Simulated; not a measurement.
# Si2Ag2, PBE: a self-consistent calculation at fixed positions

Program: an electronic-structure code (development build), plane waves with its own PAW datasets. The cell is a crystal's, with a point defect. It was generated, and needn't be a real material.

## Input

Lengths are in Å, energies in eV and positions fractional. Keys for the starting density, mixing and convergence are left out.

```yaml
crystal:
  lattice:
    - [-0.009492, 4.121739, 0.000943]
    - [4.138053, -0.009492, 0.010283]
    - [2.051017, 2.054907, -5.323583]
  atoms:
    - { symbol: Si, position: [0.396502, 0.383423, 0.2538] }
    - { symbol: Si, position: [0.640428, 0.598932, 0.751413] }
    - { symbol: Ag, position: [0.764342, 0.210423, 0.513363] }
    - { symbol: Ag, position: [0.25659, 0.761141, 0.484624] }
kpoints:
  mp_grid: { grid: [5, 5, 4], shift: [0.0, 0.0, 0.0] }
magnetization:
  spin_polarized: false
scf:
  occupations: { method: fermi_dirac }
  lower_state_search: "off"
hamiltonian:
  pseudopotentials: { kind: paw }
  xc: pbe
basis:
  ecutwfc: 420
```

## Result

- Free energy: -16450.2077 eV per cell, -4112.5519 eV per atom (its zero depends on the PAW datasets)
- Energy extrapolated to zero smearing: -16450.1766 eV per cell
- Valence electrons: 46
- k-points at the start of the run: 51
- Spin: not polarised

Electrons near each atom are the smooth valence density's integral over a sphere (radii in Å: Si 1.40, Ag 1.40). The spheres may overlap, only waves up to 11 Å⁻¹ are summed, and the values aren't ionic charges.

| Atom | Electrons |
|---|---|
| Si 1 | 3.36 |
| Si 2 | 3.32 |
| Ag 3 | 18.37 |
| Ag 4 | 18.38 |

Long-wave Fourier components of the smooth valence density, as its integral over the cell times exp(-iG·r), in electrons:

| h k l | d, Å | Re | Im |
|---|---|---|---|
| 0 0 1 | 5.329 | -32.8 | -0.21 |
| 0 1 0 | 3.864 | 1.88 | 0.26 |
| 0 1 1 | 3.851 | -4.17 | -0.28 |
| 1 0 0 | 3.845 | -1.81 | 0.24 |
| 1 0 1 | 3.844 | -5.73 | 0.52 |
| 1 -1 0 | 2.927 | -22.1 | 3.42 |
| 1 1 1 | 2.913 | -22.7 | -0.90 |
| 0 1 -1 | 2.702 | -4.75 | -0.41 |
| 1 0 -1 | 2.692 | 2.53 | -0.22 |
| 1 0 2 | 2.690 | 5.74 | -0.41 |
| 0 1 2 | 2.689 | 0.63 | -0.03 |
| 0 0 2 | 2.665 | 21.2 | 0.33 |
| 1 -1 1 | 2.569 | 21.1 | -3.17 |
| 1 -1 -1 | 2.562 | 21.5 | -3.51 |

This state isn't known to be the ground state.
